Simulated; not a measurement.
# Au, PBE: a self-consistent calculation at fixed positions

Program: an electronic-structure code (development build), plane waves with its own PAW datasets. The cell is a known structure type with other elements put in, at an estimated volume. It was generated, and needn't be a real material.

## Input

Lengths are in Å, energies in eV and positions fractional. Keys for the starting density, mixing and convergence are left out.

```yaml
crystal:
  lattice:
    - [0.0, 2.134304, 2.134304]
    - [2.134304, 0.0, 2.134304]
    - [2.134304, 2.134304, 0.0]
  atoms:
    - { symbol: Au, position: [0.0, 0.0, 0.0] }
kpoints:
  mp_grid: { grid: [7, 7, 7], shift: [0.0, 0.0, 0.0] }
magnetization:
  spin_polarized: false
scf:
  occupations: { method: fermi_dirac }
  lower_state_search: "off"
hamiltonian:
  pseudopotentials: { kind: paw }
  xc: pbe
basis:
  ecutwfc: 420
```

## Result

- Free energy: -13149.3342 eV per cell, -13149.3342 eV per atom (its zero depends on the PAW datasets)
- Energy extrapolated to zero smearing: -13149.3328 eV per cell
- Valence electrons: 19
- k-points at the start of the run: 20
- Spin: not polarised

Electrons near each atom are the smooth valence density's integral over a sphere (radii in Å: Au 1.40). The spheres may overlap, only waves up to 11 Å⁻¹ are summed, and the values aren't ionic charges.

| Atom | Electrons |
|---|---|
| Au 1 | 17.69 |

Long-wave Fourier components of the smooth valence density, as its integral over the cell times exp(-iG·r), in electrons:

| h k l | d, Å | Re | Im |
|---|---|---|---|
| 0 0 1 | 2.465 | 9.53 | 0.00 |
| 0 1 0 | 2.465 | 9.53 | 0.00 |
| 1 0 0 | 2.465 | 9.53 | 0.00 |
| 1 1 1 | 2.465 | 9.53 | 0.00 |
| 0 1 1 | 2.134 | 7.85 | 0.00 |
| 1 0 1 | 2.134 | 7.85 | 0.00 |
| 1 1 0 | 2.134 | 7.85 | 0.00 |
| 0 1 -1 | 1.509 | 3.86 | 0.00 |
| 1 0 -1 | 1.509 | 3.86 | 0.00 |
| 1 1 2 | 1.509 | 3.86 | 0.00 |
| 1 -1 0 | 1.509 | 3.86 | 0.00 |
| 1 2 1 | 1.509 | 3.86 | 0.00 |
| 2 1 1 | 1.509 | 3.86 | 0.00 |
| 0 1 2 | 1.287 | 2.29 | 0.00 |

This state isn't known to be the ground state.
